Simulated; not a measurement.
# Bi4I4S4, r2SCAN: a self-consistent calculation at fixed positions

Program: an electronic-structure code (development build), plane waves with its own PAW datasets. The cell is disordered. It was generated, and needn't be a real material.

## Input

Lengths are in Å, energies in eV and positions fractional. Keys for the starting density, mixing and convergence are left out.

```yaml
crystal:
  lattice:
    - [6.90066, 0.256218, -0.421883]
    - [0.417222, 8.621762, -0.15412]
    - [0.424286, -1.032405, 6.739848]
  atoms:
    - { symbol: Bi, position: [0.113798, 0.610812, 0.484663] }
    - { symbol: Bi, position: [0.496191, 0.387247, 0.228514] }
    - { symbol: Bi, position: [0.716523, 0.837912, 0.708975] }
    - { symbol: Bi, position: [0.857714, 0.598199, 0.054241] }
    - { symbol: I, position: [0.392108, 0.62089, 0.888536] }
    - { symbol: I, position: [0.307272, 0.961105, 0.475889] }
    - { symbol: I, position: [0.783861, 0.110001, 0.416908] }
    - { symbol: I, position: [0.858136, 0.198439, 0.916568] }
    - { symbol: S, position: [0.205416, 0.303701, 0.697072] }
    - { symbol: S, position: [0.10293, 0.91066, 0.035018] }
    - { symbol: S, position: [0.741176, 0.462602, 0.616995] }
    - { symbol: S, position: [0.481738, 0.022898, 0.081516] }
kpoints:
  mp_grid: { grid: [3, 2, 3], shift: [0.5, 0.0, 0.0] }
magnetization:
  spin_polarized: false
scf:
  occupations: { method: fermi_dirac }
  lower_state_search: "off"
hamiltonian:
  pseudopotentials: { kind: paw }
  xc: r2scan
basis:
  ecutwfc: 500
```

## Result

- Free energy: -83372.8203 eV per cell, -6947.7350 eV per atom (its zero depends on the PAW datasets)
- Energy extrapolated to zero smearing: -83372.6313 eV per cell
- Valence electrons: 152
- k-points at the start of the run: 10
- Spin: not polarised

Electrons near each atom are the smooth valence density's integral over a sphere (radii in Å: Bi 1.40, I 1.40, S 1.32). The spheres may overlap, only waves up to 11 Å⁻¹ are summed, and the values aren't ionic charges.

| Atom | Electrons |
|---|---|
| Bi 1 | 12.61 |
| Bi 2 | 12.54 |
| Bi 3 | 12.52 |
| Bi 4 | 12.60 |
| I 5 | 14.95 |
| I 6 | 14.95 |
| I 7 | 14.99 |
| I 8 | 14.95 |
| S 9 | 4.92 |
| S 10 | 4.90 |
| S 11 | 5.02 |
| S 12 | 4.93 |

Long-wave Fourier components of the smooth valence density, as the integral over the cell of the density times exp(-iG·r), in electrons:

| h k l | d, Å | Re | Im |
|---|---|---|---|
| 0 1 0 | 8.482 | -0.70 | 4.58 |
| 1 0 0 | 6.892 | -1.95 | 13.2 |
| 0 0 1 | 6.737 | -1.74 | 6.30 |
| 0 1 -1 | 5.761 | -5.30 | 0.20 |
| 1 1 0 | 5.592 | 17.9 | 4.54 |
| 1 -1 0 | 5.135 | -14.8 | 8.35 |
| 0 1 1 | 4.895 | -29.8 | -0.87 |
| 1 0 1 | 4.844 | -5.25 | 16.3 |
| 1 0 -1 | 4.792 | 1.64 | 6.87 |
| 1 1 -1 | 4.533 | -1.56 | -3.14 |
| 1 -1 1 | 4.316 | -13.1 | 10.9 |
| 0 2 0 | 4.241 | 12.3 | -20.8 |
| 1 1 1 | 4.104 | 19.7 | -15.2 |
| 0 2 -1 | 3.892 | -15.2 | 6.25 |

This state isn't known to be the ground state.
